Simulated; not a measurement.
# TeS, HSE06 with spin-orbit coupling: a self-consistent calculation at fixed positions

Program: an electronic-structure code (development build), plane waves with its own PAW datasets. The cell is a known structure type with other elements put in, then strained and with its atoms displaced. It was generated, and needn't be a real material.

## Input

Lengths are in Å, energies in eV and positions fractional. Keys for the starting density, mixing and convergence are left out.

```yaml
crystal:
  lattice:
    - [-0.111192, 3.076519, 3.3563]
    - [3.008605, -0.058902, 3.30401]
    - [2.955013, 2.970637, -0.00531]
  atoms:
    - { symbol: Te, position: [0.143417, 0.281754, 0.254706] }
    - { symbol: S, position: [0.013972, 0.925057, 0.921856] }
kpoints:
  mp_grid: { grid: [3, 3, 3], shift: [0, 0, 0] }
magnetization:
  noncollinear: true
  spin_orbit: true
scf:
  occupations: { method: fermi_dirac }
hamiltonian:
  pseudopotentials: { kind: paw_fr }
  xc: hse06
basis:
  ecutwfc: 420
```

## Result

The hybrid ran on the mesh above. Its free energy and density were then corrected to a 5×5×5 mesh, by adding the change that a PBE run showed between the two meshes.

- Free energy: -7883.5340 eV per cell, -3941.7670 eV per atom (its zero depends on the PAW datasets)
- Valence electrons: 22
- k-points at the start of the run: 14
- Spin: spinor wavefunctions, with every site's spin moment under 0.01 μB

Electrons near each atom are the smooth valence density's integral over a sphere (radii in Å: Te 1.40, S 1.32). The spheres may overlap, only waves up to 11 Å⁻¹ are summed, and the values aren't ionic charges.

| Atom | Electrons |
|---|---|
| Te 1 | 14.03 |
| S 2 | 5.30 |

Long-wave Fourier components of the smooth valence density, as its integral over the cell times exp(-iG·r), in electrons:

| h k l | d, Å | Re | Im |
|---|---|---|---|
| 1 0 0 | 3.724 | 10.2 | -8.82 |
| 0 1 0 | 3.647 | 0.93 | -9.06 |
| 0 0 1 | 3.551 | 2.65 | -9.08 |
| 1 1 1 | 3.543 | -2.41 | 12.1 |
| 1 1 0 | 3.332 | -6.22 | -3.46 |
| 1 0 1 | 3.050 | -5.14 | -4.62 |
| 0 1 1 | 3.034 | -7.69 | 4.29 |
| 2 1 1 | 2.265 | 3.99 | 7.14 |
| 1 0 -1 | 2.263 | 6.42 | 3.79 |
| 0 1 -1 | 2.234 | 8.22 | -1.22 |
| 1 2 1 | 2.224 | 6.99 | 2.86 |
| 1 -1 0 | 2.211 | 5.37 | 4.55 |
| 1 1 2 | 2.095 | 6.06 | 3.52 |
| 2 1 0 | 2.004 | -4.69 | 2.74 |

This state isn't known to be the ground state.
